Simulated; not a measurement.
# Se2CrRb, r2SCAN0: a self-consistent calculation at fixed positions

Program: an electronic-structure code (development build), plane waves with its own PAW datasets. The cell is a known structure type with other elements put in, then strained and with its atoms displaced. It was generated, and needn't be a real material.

## Input

Lengths are in Å, energies in eV and positions fractional. Keys for the starting density, mixing and convergence are left out.

```yaml
crystal:
  lattice:
    - [0.00418, 3.971448, -0.041221]
    - [3.407447, -1.982103, -0.032759]
    - [-1.012957, 2.064681, -7.59564]
  atoms:
    - { symbol: Se, position: [0.876373, 0.737975, 0.157338], spin: 0.0 }
    - { symbol: Se, position: [0.14817, 0.208379, 0.804011], spin: 0.0 }
    - { symbol: Cr, position: [0.445461, 0.960066, 0.939418], spin: 3.0 }
    - { symbol: Rb, position: [0.918922, 0.51145, 0.489474], spin: 0.0 }
kpoints:
  mp_grid: { grid: [5, 5, 3], shift: [0, 0, 0] }
magnetization:
  spin_polarized: true
scf:
  occupations: { method: fermi_dirac }
hamiltonian:
  pseudopotentials: { kind: paw }
  xc: r2scan0
basis:
  ecutwfc: 500
```

## Result

- Free energy: -17617.0221 eV per cell, -4404.2555 eV per atom (its zero depends on the PAW datasets)
- Energy extrapolated to zero smearing: -17617.0220 eV per cell
- Valence electrons: 55
- k-points at the start of the run: 38
- Spin: collinear
- Total spin moment of the cell: about 3.0 μB

Electrons near each atom are the smooth valence density's integral over a sphere (radii in Å: Se 1.40, Cr 1.40, Rb 1.40). The spheres may overlap, only waves up to 11 Å⁻¹ are summed, and the values aren't ionic charges. The spin moments are the program's own, from other spheres that don't overlap.

| Atom | Electrons | Spin moment, μB |
|---|---|---|
| Se 1 | 15.08 | -0.16 |
| Se 2 | 15.23 | -0.13 |
| Cr 3 | 13.13 | 3.01 |
| Rb 4 | 7.51 | -0.01 |

Long-wave Fourier components of the smooth valence density, as its integral over the cell times exp(-iG·r), in electrons:

| h k l | d, Å | Re | Im |
|---|---|---|---|
| 0 0 1 | 7.589 | 17.6 | 5.83 |
| 0 0 2 | 3.794 | -1.88 | 4.23 |
| 1 -1 1 | 3.392 | -8.83 | -1.11 |
| 0 1 0 | 3.386 | 7.05 | 3.16 |
| 1 0 0 | 3.378 | 10.3 | -2.24 |
| 1 0 1 | 3.318 | 11.2 | -8.14 |
| 1 -1 0 | 3.281 | 4.58 | -8.05 |
| 0 1 -1 | 3.237 | -5.34 | -2.79 |
| 0 1 1 | 2.966 | 31.0 | 11.3 |
| 1 -1 2 | 2.940 | -29.7 | -9.59 |
| 1 0 -1 | 2.897 | -20.7 | 0.26 |
| 1 0 2 | 2.787 | 3.20 | -4.99 |
| 1 -1 -1 | 2.736 | 11.7 | -2.26 |
| 0 1 -2 | 2.688 | -13.1 | -2.23 |

This state isn't known to be the ground state.
